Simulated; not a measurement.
# Sb8Se8I8, r2SCAN: a self-consistent calculation at fixed positions

Program: an electronic-structure code (development build), plane waves with its own PAW datasets. The cell is a slab in vacuum. It was generated, and needn't be a real material.

## Input

Lengths are in Å, energies in eV and positions fractional. Keys for the starting density, mixing and convergence are left out.

```yaml
crystal:
  lattice:
    - [4.125526, 0.0, 0.0]
    - [-0.116418, -10.428652, 0.0]
    - [0.0, 0.0, 24.886346]
  atoms:
    - { symbol: Sb, position: [0.701034, 0.115656, 0.301408] }
    - { symbol: Sb, position: [0.639334, 0.097205, 0.648832] }
    - { symbol: Sb, position: [0.255176, 0.62403, 0.042972] }
    - { symbol: Sb, position: [0.197661, 0.611111, 0.393463] }
    - { symbol: Sb, position: [0.724311, 0.362696, 0.12561] }
    - { symbol: Sb, position: [0.673967, 0.336824, 0.47368] }
    - { symbol: Sb, position: [0.211554, 0.862508, 0.213463] }
    - { symbol: Sb, position: [0.153641, 0.837522, 0.563926] }
    - { symbol: Se, position: [0.725172, 0.03559, 0.200798] }
    - { symbol: Se, position: [0.664029, 0.024558, 0.54743] }
    - { symbol: Se, position: [0.23243, 0.533077, 0.141883] }
    - { symbol: Se, position: [0.172912, 0.522377, 0.488254] }
    - { symbol: Se, position: [0.760112, 0.450764, 0.027607] }
    - { symbol: Se, position: [0.700707, 0.429455, 0.370894] }
    - { symbol: Se, position: [0.208808, 0.937462, 0.316208] }
    - { symbol: Se, position: [0.142306, 0.916099, 0.661285] }
    - { symbol: I, position: [0.752239, 0.828186, 0.092487] }
    - { symbol: I, position: [0.677323, 0.808964, 0.43716] }
    - { symbol: I, position: [0.209378, 0.321827, 0.255069] }
    - { symbol: I, position: [0.153332, 0.295335, 0.599637] }
    - { symbol: I, position: [0.691759, 0.658883, 0.262585] }
    - { symbol: I, position: [0.641625, 0.637228, 0.610147] }
    - { symbol: I, position: [0.23407, 0.173545, 0.085187] }
    - { symbol: I, position: [0.170229, 0.15242, 0.42703] }
kpoints:
  mp_grid: { grid: [4, 2, 1], shift: [0.0, 0.5, 0.0] }
magnetization:
  spin_polarized: false
scf:
  occupations: { method: fermi_dirac }
  lower_state_search: "off"
hamiltonian:
  pseudopotentials: { kind: paw }
  xc: r2scan
basis:
  ecutwfc: 500
```

## Result

- Free energy: -156049.5792 eV per cell, -6502.0658 eV per atom (its zero depends on the PAW datasets)
- Energy extrapolated to zero smearing: -156049.5789 eV per cell
- Valence electrons: 384
- k-points at the start of the run: 4
- Spin: not polarised

Electrons near each atom are the smooth valence density's integral over a sphere (radii in Å: Sb 1.40, Se 1.40, I 1.40). The spheres may overlap, only waves up to 11 Å⁻¹ are summed, and the values aren't ionic charges.

| Atom | Electrons |
|---|---|
| Sb 1 | 12.87 |
| Sb 2 | 12.87 |
| Sb 3 | 12.89 |
| Sb 4 | 12.90 |
| Sb 5 | 12.92 |
| Sb 6 | 12.84 |
| Sb 7 | 12.87 |
| Sb 8 | 12.86 |
| Se 9 | 15.01 |
| Se 10 | 14.96 |
| Se 11 | 15.02 |
| Se 12 | 15.02 |
| Se 13 | 15.02 |
| Se 14 | 14.93 |
| Se 15 | 14.97 |
| Se 16 | 15.02 |
| I 17 | 15.07 |
| I 18 | 15.09 |
| I 19 | 15.07 |
| I 20 | 15.08 |
| I 21 | 15.07 |
| I 22 | 15.06 |
| I 23 | 15.08 |
| I 24 | 15.09 |

Long-wave Fourier components of the smooth valence density, as its integral over the cell times exp(-iG·r), in electrons:

| h k l | d, Å | Re | Im |
|---|---|---|---|
| 0 0 1 | 24.886 | -82.3 | -121 |
| 0 0 2 | 12.443 | 30.8 | -80.8 |
| 0 1 0 | 10.429 | -0.51 | 1.00 |
| 0 1 1 | 9.618 | -29.2 | 16.6 |
| 0 1 -1 | 9.618 | -21.2 | -15.8 |
| 0 0 3 | 8.295 | 13.6 | -4.54 |
| 0 1 2 | 7.993 | -38.5 | -18.0 |
| 0 1 -2 | 7.993 | -47.0 | 14.8 |
| 0 1 3 | 6.492 | 1.39 | 46.2 |
| 0 1 -3 | 6.492 | 13.8 | -38.9 |
| 0 0 4 | 6.222 | -29.6 | -23.4 |
| 0 1 4 | 5.343 | -3.47 | 7.54 |
| 0 1 -4 | 5.343 | -3.17 | -1.67 |
| 0 2 0 | 5.214 | 21.8 | 7.33 |

This state isn't known to be the ground state.
